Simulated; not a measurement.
# KF3Co, CAM-B3LYP: a self-consistent calculation at fixed positions

Program: an electronic-structure code (development build), plane waves with its own PAW datasets. The cell matches entry 2310428 of the Crystallography Open Database, at 1.029 times its volume per atom.

## Input

Lengths are in Å, energies in eV and positions fractional. Keys for the starting density, mixing and convergence are left out.

```yaml
crystal:
  lattice:
    - [4.110259, 0.0, 0.0]
    - [0.0, 4.110259, 0.0]
    - [0.0, 0.0, 4.110259]
  atoms:
    - { symbol: K, position: [0.0, 0.0, 0.0] }
    - { symbol: F, position: [0.0, 0.5, 0.5] }
    - { symbol: F, position: [0.5, 0.0, 0.5] }
    - { symbol: F, position: [0.5, 0.5, 0.0] }
    - { symbol: Co, position: [0.5, 0.5, 0.5], spin: 3.0 }
kpoints:
  mp_grid: { grid: [5, 5, 5], shift: [0, 0, 0] }
magnetization:
  spin_polarized: true
scf:
  occupations: { method: cold, width: 0.0656 }
hamiltonian:
  pseudopotentials: { kind: paw }
  xc: cam_b3lyp
basis:
  ecutwfc: 420
```

## Result

- Free energy: -9113.6381 eV per cell, -1822.7276 eV per atom (its zero depends on the PAW datasets)
- Energy extrapolated to zero smearing: -9113.6381 eV per cell
- Valence electrons: 47
- k-points at the start of the run: 10
- Spin: collinear
- Total spin moment of the cell: about 3.0 μB

Electrons near each atom are the smooth valence density's integral over a sphere (radii in Å: K 1.40, F 0.96, Co 1.39). The spheres may overlap, only waves up to 11 Å⁻¹ are summed, and the values aren't ionic charges. The spin moments are the program's own, from other spheres that don't overlap.

| Atom | Electrons | Spin moment, μB |
|---|---|---|
| K 1 | 7.79 | 0.00 |
| F 2 | 6.75 | 0.06 |
| F 3 | 6.75 | 0.06 |
| F 4 | 6.75 | 0.06 |
| Co 5 | 16.29 | 2.67 |

Long-wave Fourier components of the smooth valence density, as its integral over the cell times exp(-iG·r), in electrons:

| h k l | d, Å | Re | Im |
|---|---|---|---|
| 0 0 1 | 4.110 | -13.9 | 0.00 |
| 0 1 0 | 4.110 | -13.9 | 0.00 |
| 1 0 0 | 4.110 | -13.9 | 0.00 |
| 0 1 1 | 2.906 | 11.7 | 0.00 |
| 0 1 -1 | 2.906 | 11.6 | 0.00 |
| 1 0 1 | 2.906 | 11.6 | 0.00 |
| 1 0 -1 | 2.906 | 11.7 | 0.00 |
| 1 1 0 | 2.906 | 11.6 | 0.00 |
| 1 -1 0 | 2.906 | 11.7 | 0.00 |
| 1 1 1 | 2.373 | 7.17 | 0.00 |
| 1 1 -1 | 2.373 | 7.17 | 0.00 |
| 1 -1 1 | 2.373 | 7.17 | 0.00 |
| 1 -1 -1 | 2.373 | 7.13 | 0.00 |
| 0 0 2 | 2.055 | 25.3 | 0.00 |

This state isn't known to be the ground state. A hybrid can settle in a wrong state on a partly filled d or f shell, so these values are doubtful.
